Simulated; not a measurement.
# NiV2Se4, PBE +U with spin-orbit coupling: a self-consistent calculation at fixed positions

Program: an electronic-structure code (development build), plane waves with its own PAW datasets. The cell is strained, with displaced atoms. It was generated, and needn't be a real material.

## Input

Lengths are in Å, energies in eV and positions fractional. Keys for the starting density, mixing and convergence are left out.

```yaml
crystal:
  lattice:
    - [0.060031, 3.58252, 0.035841]
    - [6.347471, -1.678264, 0.067585]
    - [2.657446, -0.008801, -5.400943]
  atoms:
    - { symbol: Ni, position: [0.996028, 0.012386, 0.010669], spin: 2, spin_axis: [0.44149, -0.00146, -0.89727] }
    - { symbol: V, position: [0.738328, 0.478577, 0.293852], spin: 2, spin_axis: [0.44149, -0.00146, -0.89727] }
    - { symbol: V, position: [0.272108, 0.528511, 0.687868], spin: 2, spin_axis: [0.44149, -0.00146, -0.89727] }
    - { symbol: Se, position: [0.618832, 0.265548, 0.034669] }
    - { symbol: Se, position: [0.336741, 0.729917, 0.962959] }
    - { symbol: Se, position: [0.074398, 0.226085, 0.530202] }
    - { symbol: Se, position: [0.870762, 0.783853, 0.445934] }
kpoints:
  mp_grid: { grid: [5, 3, 4], shift: [0.5, 0.5, 0.0] }
magnetization:
  noncollinear: true
  spin_orbit: true
scf:
  occupations: { method: fermi_dirac, width: 0.0143 }
hamiltonian:
  pseudopotentials: { kind: paw_fr }
  xc: pbe
  hubbard:
    projectors: all-electron-ortho-atomic
    sites:
      - { species: Ni, l: d, u_eff: 3.73 }
      - { species: V, l: d, u_eff: 1.08 }
basis:
  ecutwfc: 420
```

## Result

- Free energy: -33542.2935 eV per cell, -4791.7562 eV per atom (its zero depends on the PAW datasets)
- Energy extrapolated to zero smearing: -33542.2928 eV per cell
- Valence electrons: 108
- k-points at the start of the run: 60
- Spin: spinor wavefunctions
- Total spin moment of the cell: about (1.9, -0.2, -1.1) μB

Electrons near each atom are the smooth valence density's integral over a sphere (radii in Å: Ni 1.38, V 1.40, Se 1.40). The spheres may overlap, only waves up to 11 Å⁻¹ are summed, and the values aren't ionic charges. The spin moments are the program's own, under a smooth weight round each atom that overlaps its neighbours', so an atom can show some of a neighbour's spin and they needn't add up to the total.

| Atom | Electrons | Spin moment (x, y, z), μB |
|---|---|---|
| Ni 1 | 17.58 | -0.95, 0.13, 0.37 |
| V 2 | 12.40 | 1.37, -0.15, -0.70 |
| V 3 | 12.27 | 1.42, -0.17, -0.73 |
| Se 4 | 15.20 | -0.09, 0.01, 0.04 |
| Se 5 | 15.14 | -0.08, 0.01, 0.04 |
| Se 6 | 15.24 | -0.06, 0.01, 0.03 |
| Se 7 | 15.27 | -0.06, 0.01, 0.03 |

Eigenvalues of the Hubbard occupation matrices (spin and orbital together):

- Ni 1 3d: 0.28 0.64 0.96 0.97 0.97 0.98 0.98 0.98 0.99 0.99
- V 2 3d: 0.10 0.11 0.15 0.28 0.33 0.36 0.41 0.56 0.70 0.88
- V 3 3d: 0.10 0.10 0.12 0.27 0.30 0.34 0.40 0.58 0.71 0.92

Long-wave Fourier components of the smooth valence density, as its integral over the cell times exp(-iG·r), in electrons:

| h k l | d, Å | Re | Im |
|---|---|---|---|
| 0 1 0 | 5.757 | -3.87 | -0.99 |
| 0 0 1 | 5.435 | 9.39 | -3.33 |
| 0 1 1 | 5.230 | 13.0 | -2.28 |
| 1 0 0 | 3.458 | 16.3 | 1.59 |
| 1 -1 0 | 3.381 | 13.8 | 2.87 |
| 0 1 -1 | 3.306 | 15.3 | 0.23 |
| 0 2 1 | 3.168 | 15.4 | -3.57 |
| 1 -1 -1 | 3.078 | 6.75 | -1.65 |
| 1 0 1 | 3.075 | 7.28 | -4.99 |
| 0 1 2 | 3.006 | 8.74 | -2.76 |
| 0 2 0 | 2.878 | -12.0 | -2.11 |
| 1 0 -1 | 2.782 | -36.5 | -1.50 |
| 1 1 1 | 2.724 | 29.5 | 4.41 |
| 0 0 2 | 2.718 | 36.4 | -0.24 |

This state isn't known to be the ground state.
